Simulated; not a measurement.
# Si10Hf2, PBE: a self-consistent calculation at fixed positions

Program: an electronic-structure code (development build), plane waves with its own PAW datasets. The cell is disordered. It was generated, and needn't be a real material.

## Input

Lengths are in Å, energies in eV and positions fractional. Keys for the starting density, mixing and convergence are left out.

```yaml
crystal:
  lattice:
    - [6.062552, -0.374188, 0.397424]
    - [-0.750334, 6.216466, 1.02171]
    - [-0.683107, 0.194601, 5.503853]
  atoms:
    - { symbol: Si, position: [0.184576, 0.933763, 0.805728] }
    - { symbol: Si, position: [0.851129, 0.993279, 0.996253] }
    - { symbol: Si, position: [0.91933, 0.727032, 0.342923] }
    - { symbol: Si, position: [0.57164, 0.753894, 0.810099] }
    - { symbol: Si, position: [0.533567, 0.587985, 0.243142] }
    - { symbol: Si, position: [0.914476, 0.610753, 0.889695] }
    - { symbol: Hf, position: [0.768692, 0.302892, 0.584894] }
    - { symbol: Hf, position: [0.254747, 0.362377, 0.883874] }
    - { symbol: Si, position: [0.282808, 0.738996, 0.503698] }
    - { symbol: Si, position: [0.196714, 0.323621, 0.388332] }
    - { symbol: Si, position: [0.676372, 0.286081, 0.083923] }
    - { symbol: Si, position: [0.634306, 0.938937, 0.366297] }
kpoints:
  mp_grid: { grid: [3, 3, 4], shift: [0.5, 0.5, 0.5] }
magnetization:
  spin_polarized: false
scf:
  occupations: { method: fermi_dirac }
  lower_state_search: "off"
hamiltonian:
  pseudopotentials: { kind: paw }
  xc: pbe
basis:
  ecutwfc: 420
```

## Result

- Free energy: -37797.1762 eV per cell, -3149.7647 eV per atom (its zero depends on the PAW datasets)
- Energy extrapolated to zero smearing: -37797.0692 eV per cell
- Valence electrons: 92
- k-points at the start of the run: 18
- Spin: not polarised

Electrons near each atom are the smooth valence density's integral over a sphere (radii in Å: Si 1.40, Hf 1.40). The spheres may overlap, only waves up to 11 Å⁻¹ are summed, and the values aren't ionic charges.

| Atom | Electrons |
|---|---|
| Si 1 | 3.35 |
| Si 2 | 3.73 |
| Si 3 | 3.65 |
| Si 4 | 3.67 |
| Si 5 | 3.67 |
| Si 6 | 3.61 |
| Hf 7 | 23.97 |
| Hf 8 | 23.97 |
| Si 9 | 3.69 |
| Si 10 | 3.20 |
| Si 11 | 3.62 |
| Si 12 | 3.77 |

Long-wave Fourier components of the smooth valence density, as its integral over the cell times exp(-iG·r), in electrons:

| h k l | d, Å | Re | Im |
|---|---|---|---|
| 0 1 0 | 6.126 | -21.6 | -30.4 |
| 1 0 0 | 5.999 | 1.62 | 3.50 |
| 0 0 1 | 5.426 | -1.49 | 23.3 |
| 1 -1 0 | 4.673 | -2.77 | 9.90 |
| 0 1 1 | 4.542 | 14.9 | -7.10 |
| 1 0 -1 | 4.077 | -7.10 | -29.7 |
| 1 1 0 | 3.982 | 3.24 | 5.19 |
| 1 0 1 | 3.973 | 4.03 | -24.5 |
| 1 -1 -1 | 3.892 | 33.4 | 11.5 |
| 0 1 -1 | 3.707 | -20.6 | 13.1 |
| 1 1 1 | 3.400 | -24.3 | 15.9 |
| 1 -1 1 | 3.270 | 22.2 | 9.18 |
| 0 2 0 | 3.063 | -18.2 | 28.9 |
| 1 1 -1 | 3.049 | -19.7 | 15.6 |

This state isn't known to be the ground state.
